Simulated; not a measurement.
# Fe2O2Ga2, LDA: a self-consistent calculation at fixed positions

Program: an electronic-structure code (development build), plane waves with its own PAW datasets. The cell is a known structure type with other elements put in, then strained and with its atoms displaced. It was generated, and needn't be a real material.

## Input

Lengths are in Å, energies in eV and positions fractional. Keys for the starting density, mixing and convergence are left out.

```yaml
crystal:
  lattice:
    - [3.312469, 0.00804, -0.00282]
    - [0.008018, 3.301562, -0.003147]
    - [-0.005976, -0.006686, 6.992595]
  atoms:
    - { symbol: Fe, position: [0.992739, 0.50305, 0.070207], spin: 4, spin_axis: [0.44676, 0.00023, 0.89466] }
    - { symbol: Fe, position: [0.504526, 0.010996, 0.926555], spin: 4, spin_axis: [0.44767, 0.00194, -0.8942] }
    - { symbol: O, position: [0.006498, 0.998208, 0.941287] }
    - { symbol: O, position: [0.500061, 0.484173, 0.070061] }
    - { symbol: Ga, position: [0.98979, 0.996132, 0.298959] }
    - { symbol: Ga, position: [0.497494, 0.509676, 0.702945] }
kpoints:
  mp_grid: { grid: [5, 5, 3], shift: [0.5, 0.0, 0.0] }
magnetization:
  noncollinear: true
  spin_orbit: false
scf:
  occupations: { method: fermi_dirac, width: 0.0653 }
hamiltonian:
  pseudopotentials: { kind: paw }
  xc: lda
basis:
  ecutwfc: 420
```

## Result

- Free energy: -17358.4507 eV per cell, -2893.0751 eV per atom (its zero depends on the PAW datasets)
- Energy extrapolated to zero smearing: -17358.4109 eV per cell
- Valence electrons: 70
- k-points at the start of the run: 38
- Spin: spinor wavefunctions
- Total spin moment of the cell: about (0.0, 0.0, -0.2) μB

Electrons near each atom are the smooth valence density's integral over a sphere (radii in Å: Fe 1.40, O 0.95, Ga 1.40). The spheres may overlap, only waves up to 11 Å⁻¹ are summed, and the values aren't ionic charges. The spin moments are the program's own, under a smooth weight round each atom that overlaps its neighbours', so an atom can show some of a neighbour's spin and they needn't add up to the total.

| Atom | Electrons | Spin moment (x, y, z), μB |
|---|---|---|
| Fe 1 | 18.54 | 0.00, 0.00, 0.75 |
| Fe 2 | 18.42 | 0.00, 0.00, -0.89 |
| O 3 | 6.05 | 0.00, 0.00, -0.14 |
| O 4 | 6.04 | 0.00, 0.00, 0.11 |
| Ga 5 | 12.05 | 0.00, 0.00, 0.02 |
| Ga 6 | 12.08 | 0.00, 0.00, -0.04 |

Long-wave Fourier components of the smooth valence density, as its integral over the cell times exp(-iG·r), in electrons:

| h k l | d, Å | Re | Im |
|---|---|---|---|
| 0 0 1 | 6.993 | 30.0 | -0.04 |
| 0 0 2 | 3.496 | 5.54 | 0.06 |
| 1 0 0 | 3.312 | -0.04 | 1.17 |
| 0 1 0 | 3.301 | 0.02 | -0.20 |
| 1 0 -1 | 2.995 | -0.73 | 24.4 |
| 1 0 1 | 2.992 | 0.94 | -23.5 |
| 0 1 -1 | 2.988 | -0.04 | 2.61 |
| 0 1 1 | 2.983 | -0.15 | -4.76 |
| 1 0 -2 | 2.407 | 0.95 | 1.40 |
| 0 1 -2 | 2.403 | -0.41 | -30.8 |
| 1 0 2 | 2.403 | 0.68 | -1.33 |
| 0 1 2 | 2.398 | 0.74 | 28.6 |
| 1 1 0 | 2.344 | 3.27 | 1.29 |
| 1 -1 0 | 2.333 | 3.25 | -0.68 |

A later search on this cell and these settings reached a state 1.1 meV per atom lower, so the state above isn't the ground state.
